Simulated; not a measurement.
# AgBe, r2SCAN: a self-consistent calculation at fixed positions

Program: an electronic-structure code (development build), plane waves with its own PAW datasets. The cell is a known structure type with other elements put in, at an estimated volume. It was generated, and needn't be a real material.

## Input

Lengths are in Å, energies in eV and positions fractional. Keys for the starting density, mixing and convergence are left out.

```yaml
crystal:
  lattice:
    - [3.03733, 0.0, 0.0]
    - [0.0, 3.03733, 0.0]
    - [0.0, 0.0, 3.03733]
  atoms:
    - { symbol: Ag, position: [0.0, 0.0, 0.0] }
    - { symbol: Be, position: [0.5, 0.5, 0.5] }
kpoints:
  mp_grid: { grid: [6, 6, 6], shift: [0.0, 0.0, 0.0] }
magnetization:
  spin_polarized: false
scf:
  occupations: { method: tetrahedron }
  lower_state_search: "off"
hamiltonian:
  pseudopotentials: { kind: paw }
  xc: r2scan
basis:
  ecutwfc: 500
```

## Result

- Free energy: -7696.8171 eV per cell, -3848.4085 eV per atom (its zero depends on the PAW datasets)
- Valence electrons: 21
- k-points at the start of the run: 20
- Spin: not polarised

Electrons near each atom are the smooth valence density's integral over a sphere (radii in Å: Ag 1.40, Be 1.31). The spheres may overlap, only waves up to 11 Å⁻¹ are summed, and the values aren't ionic charges.

| Atom | Electrons |
|---|---|
| Ag 1 | 18.18 |
| Be 2 | 1.60 |

Long-wave Fourier components of the smooth valence density, as its integral over the cell times exp(-iG·r), in electrons:

| h k l | d, Å | Re | Im |
|---|---|---|---|
| 0 0 1 | 3.037 | 12.2 | 0.00 |
| 0 1 0 | 3.037 | 12.2 | 0.00 |
| 1 0 0 | 3.037 | 12.2 | 0.00 |
| 0 1 1 | 2.148 | 9.16 | 0.00 |
| 0 1 -1 | 2.148 | 9.16 | 0.00 |
| 1 0 1 | 2.148 | 9.16 | 0.00 |
| 1 0 -1 | 2.148 | 9.16 | 0.00 |
| 1 1 0 | 2.148 | 9.16 | 0.00 |
| 1 -1 0 | 2.148 | 9.16 | 0.00 |
| 1 1 1 | 1.754 | 6.89 | 0.00 |
| 1 1 -1 | 1.754 | 6.89 | 0.00 |
| 1 -1 1 | 1.754 | 6.89 | 0.00 |
| 1 -1 -1 | 1.754 | 6.89 | 0.00 |
| 0 0 2 | 1.519 | 5.13 | 0.00 |

This state isn't known to be the ground state.
